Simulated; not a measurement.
# Pd4Nd2Si4, PBE: a self-consistent calculation at fixed positions

Program: an electronic-structure code (development build), plane waves with its own PAW datasets. The cell matches entry 1538950 of the Crystallography Open Database, at 0.984 times its volume per atom.

## Input

Lengths are in Å, energies in eV and positions fractional. Keys for the starting density, mixing and convergence are left out.

```yaml
crystal:
  lattice:
    - [0.0, 0.0, 9.83801452]
    - [4.18048479, 0.0, 0.0]
    - [0.0, 4.18048479, 0.0]
  atoms:
    - { symbol: Pd, position: [0.25, 0.0, 0.5], spin: 1.0 }
    - { symbol: Pd, position: [0.75, 0.5, 0.0], spin: -1.0 }
    - { symbol: Pd, position: [0.25, 0.5, 0.0], spin: 1.0 }
    - { symbol: Pd, position: [0.75, 0.0, 0.5], spin: -1.0 }
    - { symbol: Nd, position: [0.0, 0.0, 0.0], spin: 3.0 }
    - { symbol: Nd, position: [0.5, 0.5, 0.5], spin: -3.0 }
    - { symbol: Si, position: [0.375, 0.0, 0.0], spin: 0.0 }
    - { symbol: Si, position: [0.875, 0.5, 0.5], spin: 0.0 }
    - { symbol: Si, position: [0.125, 0.5, 0.5], spin: 0.0 }
    - { symbol: Si, position: [0.625, 0.0, 0.0], spin: 0.0 }
kpoints:
  mp_grid: { grid: [2, 4, 4], shift: [0.0, 0.5, 0.5] }
magnetization:
  spin_polarized: true
scf:
  occupations: { method: cold, width: 0.2937 }
hamiltonian:
  pseudopotentials: { kind: paw }
  xc: pbe
basis:
  ecutwfc: 420
```

## Result

- Free energy: -45105.3746 eV per cell, -4510.5375 eV per atom (its zero depends on the PAW datasets)
- Energy extrapolated to zero smearing: -45105.4080 eV per cell
- Valence electrons: 116
- k-points at the start of the run: 16 (the crystal's symmetry wasn't imposed)
- Spin: collinear
- Total spin moment of the cell: about 0.0 μB

Electrons near each atom are the smooth valence density's integral over a sphere (radii in Å: Pd 1.40, Nd 1.40, Si 1.40). The spheres may overlap, only waves up to 11 Å⁻¹ are summed, and the values aren't ionic charges. The spin moments are the program's own, from other spheres that don't overlap.

| Atom | Electrons | Spin moment, μB |
|---|---|---|
| Pd 1 | 17.62 | 0.00 |
| Pd 2 | 17.62 | 0.00 |
| Pd 3 | 17.62 | 0.00 |
| Pd 4 | 17.62 | 0.00 |
| Nd 5 | 11.54 | 3.20 |
| Nd 6 | 11.54 | -3.20 |
| Si 7 | 3.72 | 0.01 |
| Si 8 | 3.72 | -0.01 |
| Si 9 | 3.72 | -0.01 |
| Si 10 | 3.72 | 0.01 |

Long-wave Fourier components of the smooth valence density, as its integral over the cell times exp(-iG·r), in electrons:

| h k l | d, Å | Re | Im |
|---|---|---|---|
| 2 0 0 | 4.919 | -40.1 | 0.00 |
| 1 0 1 | 3.848 | 11.8 | 0.00 |
| 1 0 -1 | 3.848 | 11.8 | 0.00 |
| 1 1 0 | 3.848 | 11.8 | 0.00 |
| 1 -1 0 | 3.848 | 11.8 | 0.00 |
| 0 1 1 | 2.956 | -29.2 | 0.00 |
| 0 1 -1 | 2.956 | -29.2 | 0.00 |
| 3 0 1 | 2.580 | 12.3 | 0.00 |
| 3 0 -1 | 2.580 | 12.3 | 0.00 |
| 3 1 0 | 2.580 | 12.3 | 0.00 |
| 3 -1 0 | 2.580 | 12.3 | 0.00 |
| 2 1 1 | 2.534 | 50.1 | 0.00 |
| 2 1 -1 | 2.534 | 50.1 | 0.00 |
| 2 -1 1 | 2.534 | 50.1 | 0.00 |

This state isn't known to be the ground state. An open f shell has many self-consistent states, and a run often ends in a higher one.
